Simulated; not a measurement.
# PdCl3AsTl2, r2SCAN: a self-consistent calculation at fixed positions

Program: an electronic-structure code (development build), plane waves with its own PAW datasets. The cell is a crystal's, with a point defect. It was generated, and needn't be a real material.

## Input

Lengths are in Å, energies in eV and positions fractional. Keys for the starting density, mixing and convergence are left out.

```yaml
crystal:
  lattice:
    - [7.279275, -0.008927, 0.014154]
    - [-0.008927, 7.219396, 0.011054]
    - [0.008461, 0.006608, 4.321067]
  atoms:
    - { symbol: Pd, position: [0.992139, 0.9881, 0.005113] }
    - { symbol: Cl, position: [0.249745, 0.279602, 0.995711] }
    - { symbol: Cl, position: [0.784968, 0.242942, 0.992051] }
    - { symbol: As, position: [0.764526, 0.75788, 0.999448] }
    - { symbol: Cl, position: [0.253046, 0.797122, 0.98657] }
    - { symbol: Tl, position: [0.975485, 0.463133, 0.474323] }
    - { symbol: Tl, position: [0.447999, 0.967154, 0.491461] }
kpoints:
  mp_grid: { grid: [3, 3, 4], shift: [0.0, 0.0, 0.5] }
magnetization:
  spin_polarized: false
scf:
  occupations: { method: cold, width: 0.1817 }
  lower_state_search: "off"
hamiltonian:
  pseudopotentials: { kind: paw }
  xc: r2scan
basis:
  ecutwfc: 500
```

## Result

- Free energy: -38021.2700 eV per cell, -5431.6100 eV per atom (its zero depends on the PAW datasets)
- Energy extrapolated to zero smearing: -38021.2716 eV per cell
- Valence electrons: 80
- k-points at the start of the run: 18
- Spin: not polarised

Electrons near each atom are the smooth valence density's integral over a sphere (radii in Å: Pd 1.40, Cl 1.28, As 1.40, Tl 1.40). The spheres may overlap, only waves up to 11 Å⁻¹ are summed, and the values aren't ionic charges.

| Atom | Electrons |
|---|---|
| Pd 1 | 17.23 |
| Cl 2 | 6.15 |
| Cl 3 | 6.20 |
| As 4 | 13.75 |
| Cl 5 | 6.24 |
| Tl 6 | 11.11 |
| Tl 7 | 11.14 |

Long-wave Fourier components of the smooth valence density, as its integral over the cell times exp(-iG·r), in electrons:

| h k l | d, Å | Re | Im |
|---|---|---|---|
| 1 0 0 | 7.279 | 19.5 | 6.20 |
| 0 1 0 | 7.219 | 18.1 | 8.21 |
| 1 -1 0 | 5.132 | 2.72 | -0.38 |
| 1 1 0 | 5.120 | -10.4 | -6.69 |
| 0 0 1 | 4.321 | 23.2 | -1.58 |
| 1 0 1 | 3.722 | 15.3 | 7.36 |
| 0 1 1 | 3.713 | 14.1 | 8.28 |
| 1 0 -1 | 3.709 | 14.6 | 9.88 |
| 0 1 -1 | 3.703 | 14.5 | 7.22 |
| 2 0 0 | 3.640 | 3.79 | 13.0 |
| 0 2 0 | 3.610 | 4.71 | 13.7 |
| 1 1 1 | 3.310 | 18.6 | 10.0 |
| 1 -1 1 | 3.306 | 34.3 | 1.12 |
| 1 -1 -1 | 3.304 | 34.2 | -0.57 |

This state isn't known to be the ground state.
